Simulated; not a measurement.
# FeSnAg2S4, PBE +U: a self-consistent calculation at fixed positions

Program: an electronic-structure code (development build), plane waves with its own PAW datasets. The cell is strained, with displaced atoms. It was generated, and needn't be a real material.

## Input

Lengths are in Å, energies in eV and positions fractional. Keys for the starting density, mixing and convergence are left out.

```yaml
crystal:
  lattice:
    - [0.019988, 5.523804, -0.01999]
    - [5.593539, 0.019988, 0.089343]
    - [2.721468, 2.790981, -5.332272]
  atoms:
    - { symbol: Fe, position: [0.976483, 0.985916, 0.010488], spin: 4.0 }
    - { symbol: Sn, position: [0.489618, 0.493104, 0.001763], spin: 0.0 }
    - { symbol: Ag, position: [0.260792, 0.747092, 0.490886], spin: 0.0 }
    - { symbol: Ag, position: [0.741595, 0.254037, 0.508326], spin: 0.0 }
    - { symbol: S, position: [0.372278, 0.374742, 0.742997], spin: 0.0 }
    - { symbol: S, position: [0.63582, 0.102023, 0.257945], spin: 0.0 }
    - { symbol: S, position: [0.895787, 0.88957, 0.732466], spin: 0.0 }
    - { symbol: S, position: [0.115789, 0.646954, 0.256846], spin: 0.0 }
kpoints:
  mp_grid: { grid: [4, 4, 4], shift: [0.5, 0.0, 0.0] }
magnetization:
  spin_polarized: true
scf:
  occupations: { method: cold, width: 0.0314 }
hamiltonian:
  pseudopotentials: { kind: paw }
  xc: pbe
  hubbard: { projectors: atomic, sites: [{ species: Fe, l: d, u_eff: 4.54 }] }
basis:
  ecutwfc: 420
```

## Result

- Free energy: -29292.9899 eV per cell, -3661.6237 eV per atom (its zero depends on the PAW datasets)
- Energy extrapolated to zero smearing: -29292.9899 eV per cell
- Valence electrons: 92
- k-points at the start of the run: 32
- Spin: collinear
- Total spin moment of the cell: about 4.0 μB

Electrons near each atom are the smooth valence density's integral over a sphere (radii in Å: Fe 1.40, Sn 1.40, Ag 1.40, S 1.32). The spheres may overlap, only waves up to 11 Å⁻¹ are summed, and the values aren't ionic charges. The spin moments are the program's own, from other spheres that don't overlap.

| Atom | Electrons | Spin moment, μB |
|---|---|---|
| Fe 1 | 15.45 | 3.25 |
| Sn 2 | 12.28 | 0.01 |
| Ag 3 | 18.50 | 0.03 |
| Ag 4 | 18.38 | 0.03 |
| S 5 | 5.60 | 0.03 |
| S 6 | 5.57 | 0.04 |
| S 7 | 5.52 | 0.04 |
| S 8 | 5.58 | 0.03 |

Eigenvalues of the Hubbard occupation matrices (spin up; spin down):

- Fe 1 3d: 0.99 0.99 0.99 0.99 1.00; 0.08 0.14 0.18 0.27 0.96

Long-wave Fourier components of the smooth valence density, as its integral over the cell times exp(-iG·r), in electrons:

| h k l | d, Å | Re | Im |
|---|---|---|---|
| 0 0 1 | 5.365 | -8.69 | -1.13 |
| 0 1 0 | 5.025 | 3.23 | 1.34 |
| 1 0 1 | 4.926 | 3.61 | 0.34 |
| 1 0 0 | 4.896 | 1.60 | 1.26 |
| 0 1 1 | 4.895 | 6.19 | -0.84 |
| 1 1 1 | 3.944 | -7.29 | 3.22 |
| 1 -1 0 | 3.915 | -6.82 | 1.07 |
| 1 -1 1 | 3.205 | 46.6 | 11.6 |
| 1 1 0 | 3.204 | 46.8 | 15.0 |
| 1 1 2 | 3.152 | 45.7 | -9.64 |
| 1 -1 -1 | 3.122 | 45.2 | -9.58 |
| 0 1 -1 | 3.058 | 1.36 | 1.59 |
| 1 0 2 | 3.012 | 4.18 | -0.38 |
| 1 0 -1 | 2.992 | 5.24 | 1.62 |

This state isn't known to be the ground state.
